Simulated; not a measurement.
# CuCrS2, PBEsol: a self-consistent calculation at fixed positions

Program: an electronic-structure code (development build), plane waves with its own PAW datasets. The cell is strained, with displaced atoms. It was generated, and needn't be a real material.

## Input

Lengths are in Å, energies in eV and positions fractional. Keys for the starting density, mixing and convergence are left out.

```yaml
crystal:
  lattice:
    - [3.377018, 0.003232, -0.003898]
    - [-1.685711, 2.906462, -0.00309]
    - [-0.008845, -1.949133, 6.004153]
  atoms:
    - { symbol: Cu, position: [0.144331, 0.360033, 0.45594] }
    - { symbol: Cr, position: [0.002047, 0.975317, 0.041422] }
    - { symbol: S, position: [0.26392, 0.535538, 0.775917] }
    - { symbol: S, position: [0.731481, 0.504615, 0.259761] }
kpoints:
  mp_grid: { grid: [6, 6, 3], shift: [0.5, 0.5, 0.5] }
magnetization:
  spin_polarized: false
scf:
  occupations: { method: gaussian, width: 0.0188 }
  lower_state_search: "off"
hamiltonian:
  pseudopotentials: { kind: paw }
  xc: pbesol
basis:
  ecutwfc: 420
```

## Result

- Free energy: -11708.3315 eV per cell, -2927.0829 eV per atom (its zero depends on the PAW datasets)
- Energy extrapolated to zero smearing: -11708.3308 eV per cell
- Valence electrons: 45
- k-points at the start of the run: 54
- Spin: not polarised

Electrons near each atom are the smooth valence density's integral over a sphere (radii in Å: Cu 1.40, Cr 1.40, S 1.32). The spheres may overlap, only waves up to 11 Å⁻¹ are summed, and the values aren't ionic charges.

| Atom | Electrons |
|---|---|
| Cu 1 | 19.40 |
| Cr 2 | 13.62 |
| S 3 | 5.66 |
| S 4 | 5.75 |

Long-wave Fourier components of the smooth valence density, as the integral over the cell of the density times exp(-iG·r), in electrons:

| h k l | d, Å | Re | Im |
|---|---|---|---|
| 0 0 1 | 6.001 | -4.39 | -7.99 |
| 0 0 2 | 3.000 | 15.4 | 4.07 |
| 1 0 0 | 2.883 | 17.4 | -11.3 |
| 1 -1 0 | 2.881 | 12.0 | 12.4 |
| 0 1 -1 | 2.872 | 20.3 | 11.7 |
| 1 0 -1 | 2.783 | -1.15 | 14.6 |
| 1 -1 1 | 2.776 | 4.44 | -17.8 |
| 0 1 0 | 2.764 | -4.57 | -8.81 |
| 1 -1 -1 | 2.449 | 5.05 | -9.95 |
| 1 0 1 | 2.447 | 0.39 | 5.20 |
| 0 1 -2 | 2.446 | -2.88 | 1.19 |
| 1 0 -2 | 2.273 | 7.92 | -8.72 |
| 1 -1 2 | 2.267 | 1.32 | 6.95 |
| 0 1 1 | 2.259 | 12.1 | 10.7 |

This state isn't known to be the ground state. Spin polarisation was switched off, and a magnetic state may lie much lower.
